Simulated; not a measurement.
# CrO2Br2, PBE: a self-consistent calculation at fixed positions

Program: an electronic-structure code (development build), plane waves with its own PAW datasets. The cell is a crystal's, with a point defect. It was generated, and needn't be a real material.

## Input

Lengths are in Å, energies in eV and positions fractional. Keys for the starting density, mixing and convergence are left out.

```yaml
crystal:
  lattice:
    - [3.790982, 0.029151, 0.086728]
    - [0.02439, 3.279333, 0.01715]
    - [0.187691, 0.04436, 8.416169]
  atoms:
    - { symbol: Cr, position: [0.2524, 0.281132, 0.096089] }
    - { symbol: O, position: [0.292442, 0.79704, 0.971524] }
    - { symbol: O, position: [0.702249, 0.25176, 0.032606] }
    - { symbol: Br, position: [0.267686, 0.778301, 0.317336] }
    - { symbol: Br, position: [0.723472, 0.224798, 0.691437] }
kpoints:
  mp_grid: { grid: [5, 6, 2], shift: [0.0, 0.5, 0.5] }
magnetization:
  spin_polarized: false
scf:
  occupations: { method: fermi_dirac, width: 0.0395 }
  lower_state_search: "off"
hamiltonian:
  pseudopotentials: { kind: paw }
  xc: pbe
basis:
  ecutwfc: 420
```

## Result

- Free energy: -10076.2614 eV per cell, -2015.2523 eV per atom (its zero depends on the PAW datasets)
- Energy extrapolated to zero smearing: -10076.2488 eV per cell
- Valence electrons: 40
- k-points at the start of the run: 30
- Spin: not polarised

Electrons near each atom are the smooth valence density's integral over a sphere (radii in Å: Cr 1.40, O 0.95, Br 1.40). The spheres may overlap, only waves up to 11 Å⁻¹ are summed, and the values aren't ionic charges.

| Atom | Electrons |
|---|---|
| Cr 1 | 14.06 |
| O 2 | 5.48 |
| O 3 | 5.51 |
| Br 4 | 6.07 |
| Br 5 | 5.73 |

Long-wave Fourier components of the smooth valence density, as its integral over the cell times exp(-iG·r), in electrons:

| h k l | d, Å | Re | Im |
|---|---|---|---|
| 0 0 1 | 8.409 | 17.3 | -7.33 |
| 0 0 2 | 4.205 | 7.23 | -10.2 |
| 1 0 0 | 3.788 | -4.03 | -10.5 |
| 1 0 1 | 3.513 | -12.9 | -8.13 |
| 1 0 -1 | 3.397 | 7.69 | -8.05 |
| 0 1 0 | 3.279 | 0.54 | -9.68 |
| 0 1 1 | 3.065 | -2.09 | -6.51 |
| 0 1 -1 | 3.045 | 0.85 | -8.91 |
| 1 0 2 | 2.880 | -3.53 | -2.92 |
| 0 0 3 | 2.803 | 9.37 | -9.07 |
| 1 0 -2 | 2.753 | 0.28 | -3.58 |
| 0 1 2 | 2.598 | -13.4 | -0.82 |
| 0 1 -2 | 2.573 | 13.3 | -4.73 |
| 1 1 0 | 2.497 | 2.50 | 0.88 |

This state isn't known to be the ground state.
